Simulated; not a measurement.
# F2La2S2, r2SCAN: a self-consistent calculation at fixed positions

Program: an electronic-structure code (development build), plane waves with its own PAW datasets. The cell matches entry 1525874 of the Crystallography Open Database, at 0.978 times its volume per atom.

## Input

Lengths are in Å, energies in eV and positions fractional. Keys for the starting density, mixing and convergence are left out.

```yaml
crystal:
  lattice:
    - [4.01028442, 0.0, 0.0]
    - [0.0, 4.01028442, 0.0]
    - [0.0, 0.0, 6.91877798]
  atoms:
    - { symbol: F, position: [0.75, 0.25, 0.0] }
    - { symbol: F, position: [0.25, 0.75, 0.0] }
    - { symbol: La, position: [0.25, 0.25, 0.2305] }
    - { symbol: La, position: [0.75, 0.75, 0.7695] }
    - { symbol: S, position: [0.25, 0.25, 0.648] }
    - { symbol: S, position: [0.75, 0.75, 0.352] }
kpoints:
  mp_grid: { grid: [5, 5, 3], shift: [0.0, 0.0, 0.5] }
magnetization:
  spin_polarized: false
scf:
  occupations: { method: fermi_dirac }
  lower_state_search: "off"
hamiltonian:
  pseudopotentials: { kind: paw }
  xc: r2scan
basis:
  ecutwfc: 500
```

## Result

- Free energy: -15975.4132 eV per cell, -2662.5689 eV per atom (its zero depends on the PAW datasets)
- Energy extrapolated to zero smearing: -15975.4132 eV per cell
- Valence electrons: 48
- k-points at the start of the run: 12
- Spin: not polarised

Electrons near each atom are the smooth valence density's integral over a sphere (radii in Å: F 0.96, La 1.40, S 1.32). The spheres may overlap, only waves up to 11 Å⁻¹ are summed, and the values aren't ionic charges.

| Atom | Electrons |
|---|---|
| F 1 | 6.76 |
| F 2 | 6.76 |
| La 3 | 8.11 |
| La 4 | 8.11 |
| S 5 | 5.46 |
| S 6 | 5.46 |

Long-wave Fourier components of the smooth valence density, as its integral over the cell times exp(-iG·r), in electrons:

| h k l | d, Å | Re | Im |
|---|---|---|---|
| 0 0 1 | 6.919 | 9.21 | 0.00 |
| 0 1 1 | 3.470 | -4.40 | 0.00 |
| 0 1 -1 | 3.470 | 4.40 | 0.00 |
| 1 0 1 | 3.470 | -4.40 | 0.00 |
| 1 0 -1 | 3.470 | 4.40 | 0.00 |
| 0 0 2 | 3.459 | 0.20 | 0.00 |
| 1 1 0 | 2.836 | -1.45 | 0.00 |
| 1 -1 0 | 2.836 | 1.45 | 0.00 |
| 1 1 1 | 2.624 | 11.9 | 0.00 |
| 1 1 -1 | 2.624 | 11.9 | 0.00 |
| 1 -1 1 | 2.624 | -11.9 | 0.00 |
| 1 -1 -1 | 2.624 | -11.9 | 0.00 |
| 0 1 2 | 2.619 | -5.40 | 0.00 |
| 0 1 -2 | 2.619 | 5.40 | 0.00 |

This state isn't known to be the ground state.
